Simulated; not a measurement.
# MoCaF6, a composed functional: a self-consistent calculation at fixed positions

Program: an electronic-structure code (development build), plane waves with its own PAW datasets. The cell is a known structure type with other elements put in, at an estimated volume. It was generated, and needn't be a real material.

## Input

Lengths are in Å, energies in eV and positions fractional. Keys for the starting density, mixing and convergence are left out.

```yaml
crystal:
  lattice:
    - [2.662398, 4.611407, 0.0]
    - [-2.662398, 4.611407, 0.0]
    - [0.0, -3.074271, 4.707764]
  atoms:
    - { symbol: Mo, position: [0.0, 0.0, 0.0] }
    - { symbol: Ca, position: [0.5, 0.5, 0.5] }
    - { symbol: F, position: [0.22, 0.63, 0.775] }
    - { symbol: F, position: [0.925, 0.22, 0.775] }
    - { symbol: F, position: [0.63, 0.925, 0.775] }
    - { symbol: F, position: [0.78, 0.37, 0.225] }
    - { symbol: F, position: [0.075, 0.78, 0.225] }
    - { symbol: F, position: [0.37, 0.075, 0.225] }
kpoints:
  mp_grid: { grid: [3, 3, 2], shift: [0, 0, 0] }
magnetization:
  spin_polarized: false
scf:
  occupations: { method: fermi_dirac }
hamiltonian:
  pseudopotentials: { kind: paw }
  xc: { exchange: pbe, correlation: pbe, exx: { coeff: 0.088 } }
basis:
  ecutwfc: 420
```

## Result

The hybrid ran on the mesh above. Its free energy and density were then corrected to a 4×4×4 mesh, by adding the change that a PBE run showed between the two meshes.

- Free energy: -11629.6501 eV per cell, -1453.7063 eV per atom (its zero depends on the PAW datasets)
- Valence electrons: 66
- k-points at the start of the run: 10
- Spin: not polarised

Electrons near each atom are the smooth valence density's integral over a sphere (radii in Å: Mo 1.40, Ca 1.40, F 0.96). The spheres may overlap, only waves up to 11 Å⁻¹ are summed, and the values aren't ionic charges.

| Atom | Electrons |
|---|---|
| Mo 1 | 13.80 |
| Ca 2 | 8.49 |
| F 3 | 6.78 |
| F 4 | 6.78 |
| F 5 | 6.78 |
| F 6 | 6.78 |
| F 7 | 6.78 |
| F 8 | 6.78 |

Long-wave Fourier components of the smooth valence density, as its integral over the cell times exp(-iG·r), in electrons:

| h k l | d, Å | Re | Im |
|---|---|---|---|
| 0 0 1 | 4.708 | 9.00 | 0.00 |
| 0 1 0 | 4.384 | 7.83 | 0.00 |
| 1 0 0 | 4.384 | 7.83 | 0.00 |
| 1 1 -1 | 4.384 | 7.83 | 0.00 |
| 0 1 -1 | 3.861 | 19.0 | 0.00 |
| 1 1 0 | 3.861 | 19.0 | 0.00 |
| 1 0 -1 | 3.861 | 19.0 | 0.00 |
| 0 1 1 | 2.803 | 10.9 | 0.00 |
| 1 1 -2 | 2.803 | 10.9 | 0.00 |
| 1 0 1 | 2.803 | 10.9 | 0.00 |
| 1 2 -1 | 2.662 | -2.56 | 0.00 |
| 1 -1 0 | 2.662 | -2.56 | 0.00 |
| 2 1 -1 | 2.662 | -2.55 | 0.00 |
| 0 1 -2 | 2.409 | -1.71 | 0.00 |

This state isn't known to be the ground state.
